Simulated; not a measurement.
# Ca4Au3ScPb2, a composed functional: a self-consistent calculation at fixed positions

Program: an electronic-structure code (development build), plane waves with its own PAW datasets. The cell is a crystal's, with a point defect. It was generated, and needn't be a real material.

## Input

Lengths are in Å, energies in eV and positions fractional. Keys for the starting density, mixing and convergence are left out.

```yaml
crystal:
  lattice:
    - [8.059389, 0.077263, 0.130414]
    - [0.077263, 8.132927, 0.012871]
    - [0.062066, 0.006125, 4.005991]
  atoms:
    - { symbol: Ca, position: [0.192682, 0.663178, 0.497455] }
    - { symbol: Ca, position: [0.35195, 0.188183, 0.486047] }
    - { symbol: Ca, position: [0.85398, 0.321651, 0.519656] }
    - { symbol: Ca, position: [0.698241, 0.817472, 0.49008] }
    - { symbol: Au, position: [0.616915, 0.133193, 0.929135] }
    - { symbol: Au, position: [0.889373, 0.621265, 0.034323] }
    - { symbol: Au, position: [0.374351, 0.886222, 0.007092] }
    - { symbol: Sc, position: [0.099723, 0.35116, 0.054931] }
    - { symbol: Pb, position: [0.007699, 0.018848, 0.059562] }
    - { symbol: Pb, position: [0.531136, 0.51432, 0.991582] }
kpoints:
  mp_grid: { grid: [3, 3, 5], shift: [0.5, 0.0, 0.0] }
magnetization:
  spin_polarized: false
scf:
  occupations: { method: fermi_dirac }
  lower_state_search: "off"
hamiltonian:
  pseudopotentials: { kind: paw }
  xc: { exchange: { pbe: 0.19, rpw86: 0.81 }, correlation: lyp }
basis:
  ecutwfc: 420
```

## Result

- Free energy: -73006.9034 eV per cell, -7300.6903 eV per atom (its zero depends on the PAW datasets)
- Energy extrapolated to zero smearing: -73006.7841 eV per cell
- Valence electrons: 136
- k-points at the start of the run: 23
- Spin: not polarised

Electrons near each atom are the smooth valence density's integral over a sphere (radii in Å: Ca 1.40, Au 1.40, Sc 1.40, Pb 1.40). The spheres may overlap, only waves up to 11 Å⁻¹ are summed, and the values aren't ionic charges.

| Atom | Electrons |
|---|---|
| Ca 1 | 8.45 |
| Ca 2 | 8.53 |
| Ca 3 | 8.60 |
| Ca 4 | 8.45 |
| Au 5 | 17.87 |
| Au 6 | 17.91 |
| Au 7 | 17.84 |
| Sc 8 | 9.72 |
| Pb 9 | 12.12 |
| Pb 10 | 12.06 |

Long-wave Fourier components of the smooth valence density, as its integral over the cell times exp(-iG·r), in electrons:

| h k l | d, Å | Re | Im |
|---|---|---|---|
| 0 1 0 | 8.132 | 4.95 | 1.69 |
| 1 0 0 | 8.055 | -3.24 | 6.63 |
| 1 1 0 | 5.778 | -11.2 | -4.88 |
| 1 -1 0 | 5.669 | -17.7 | -8.81 |
| 0 2 0 | 4.066 | 0.89 | -11.4 |
| 2 0 0 | 4.028 | 10.6 | 6.76 |
| 0 0 1 | 4.005 | 39.8 | -3.43 |
| 1 2 0 | 3.658 | 13.2 | -2.59 |
| 2 1 0 | 3.637 | -16.3 | -8.77 |
| 1 0 1 | 3.632 | -8.66 | -6.59 |
| 1 -2 0 | 3.602 | -14.9 | 2.39 |
| 0 1 1 | 3.596 | 10.3 | 6.28 |
| 0 1 -1 | 3.589 | 0.28 | 1.00 |
| 2 -1 0 | 3.582 | 13.7 | 5.59 |

This state isn't known to be the ground state.
